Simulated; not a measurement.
# VO, r2SCAN: a self-consistent calculation at fixed positions

Program: an electronic-structure code (development build), plane waves with its own PAW datasets. The system is an isolated atom, molecule or cluster in a periodic box.

## Input

Lengths are in Å, energies in eV and positions fractional. Keys for the starting density, mixing and convergence are left out.

```yaml
crystal:
  lattice:
    - [8.941266, 0.0, 0.0]
    - [0.0, 11.901824, 0.0]
    - [0.0, 0.0, 11.031898]
  atoms:
    - { symbol: V, position: [0.557012, 0.156, 0.129441] }
    - { symbol: O, position: [0.479746, 0.103361, 0.954915] }
kpoints:
  mp_grid: { grid: [1, 1, 1], shift: [0.0, 0.0, 0.0] }
magnetization:
  spin_polarized: false
scf:
  occupations: { method: fermi_dirac, width: 0.0158 }
  lower_state_search: "off"
hamiltonian:
  pseudopotentials: { kind: paw }
  xc: r2scan
basis:
  ecutwfc: 500
```

## Result

- Free energy: -3476.7534 eV per cell, -1738.3767 eV per atom (its zero depends on the PAW datasets)
- Energy extrapolated to zero smearing: -3476.7410 eV per cell
- Valence electrons: 19
- k-points at the start of the run: 1
- Spin: not polarised

Electrons near each atom are the smooth valence density's integral over a sphere (radii in Å: V 1.40, O 0.95). The spheres may overlap, only waves up to 11 Å⁻¹ are summed, and the values aren't ionic charges.

| Atom | Electrons |
|---|---|
| V 1 | 11.52 |
| O 2 | 5.32 |

Long-wave Fourier components of the smooth valence density, as its integral over the cell times exp(-iG·r), in electrons:

| h k l | d, Å | Re | Im |
|---|---|---|---|
| 0 1 0 | 11.902 | 11.8 | -13.8 |
| 0 0 1 | 11.032 | 14.4 | -6.87 |
| 1 0 0 | 8.941 | -17.2 | 3.27 |
| 0 1 1 | 8.091 | 3.34 | -13.6 |
| 0 1 -1 | 8.091 | 15.1 | -6.96 |
| 1 1 0 | 7.149 | -7.96 | 14.1 |
| 1 -1 0 | 7.149 | -13.6 | -10.9 |
| 1 0 1 | 6.946 | -10.1 | 8.02 |
| 1 0 -1 | 6.946 | -16.2 | -3.99 |
| 1 1 1 | 5.999 | 0.20 | 10.8 |
| 1 1 -1 | 5.999 | -13.6 | 9.76 |
| 1 -1 1 | 5.999 | -13.7 | -3.15 |
| 1 -1 -1 | 5.999 | -6.74 | -13.7 |
| 0 2 0 | 5.951 | -2.54 | -15.8 |

This state isn't known to be the ground state.
